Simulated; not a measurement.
# Na2Br2, r2SCAN: a self-consistent calculation at fixed positions

Program: an electronic-structure code (development build), plane waves with its own PAW datasets. The cell is strained, with displaced atoms. It was generated, and needn't be a real material.

## Input

Lengths are in Å, energies in eV and positions fractional. Keys for the starting density, mixing and convergence are left out.

```yaml
crystal:
  lattice:
    - [-2.92914, 5.853398, 2.939609]
    - [2.943587, 0.01585, 2.922356]
    - [2.966825, 2.949236, -0.007388]
  atoms:
    - { symbol: Na, position: [0.993263, 0.042311, 0.977919] }
    - { symbol: Na, position: [0.5123, 0.540138, 0.018393] }
    - { symbol: Br, position: [0.260173, 0.82701, 0.432316] }
    - { symbol: Br, position: [0.743653, 0.253538, 0.496461] }
kpoints:
  mp_grid: { grid: [3, 5, 5], shift: [0.5, 0.5, 0.0] }
magnetization:
  spin_polarized: false
scf:
  occupations: { method: fermi_dirac, width: 0.0635 }
  lower_state_search: "off"
hamiltonian:
  pseudopotentials: { kind: paw }
  xc: r2scan
basis:
  ecutwfc: 500
```

## Result

- Free energy: -8570.0631 eV per cell, -2142.5158 eV per atom (its zero depends on the PAW datasets)
- Energy extrapolated to zero smearing: -8570.0631 eV per cell
- Valence electrons: 32
- k-points at the start of the run: 38
- Spin: not polarised

Electrons near each atom are the smooth valence density's integral over a sphere (radii in Å: Na 1.40, Br 1.40). The spheres may overlap, only waves up to 11 Å⁻¹ are summed, and the values aren't ionic charges.

| Atom | Electrons |
|---|---|
| Na 1 | 8.23 |
| Na 2 | 8.29 |
| Br 3 | 6.15 |
| Br 4 | 6.17 |

Long-wave Fourier components of the smooth valence density, as the integral over the cell of the density times exp(-iG·r), in electrons:

| h k l | d, Å | Re | Im |
|---|---|---|---|
| 1 0 0 | 6.776 | -0.62 | 0.96 |
| 0 1 1 | 3.560 | 0.18 | 1.66 |
| 1 0 1 | 3.551 | -1.11 | 2.38 |
| 0 1 0 | 3.528 | 1.66 | -0.53 |
| 0 0 1 | 3.410 | 6.94 | -1.43 |
| 1 1 1 | 3.399 | 6.08 | -3.31 |
| 2 0 0 | 3.388 | 6.70 | -0.31 |
| 1 -1 0 | 3.375 | 6.69 | 1.65 |
| 1 -1 -1 | 2.951 | 18.5 | 3.10 |
| 2 0 1 | 2.934 | 18.2 | 0.79 |
| 1 1 0 | 2.930 | 17.8 | -4.98 |
| 1 0 -1 | 2.710 | 1.11 | -1.15 |
| 2 1 1 | 2.694 | 1.45 | 2.88 |
| 2 -1 0 | 2.684 | -0.93 | 1.43 |

This state isn't known to be the ground state.
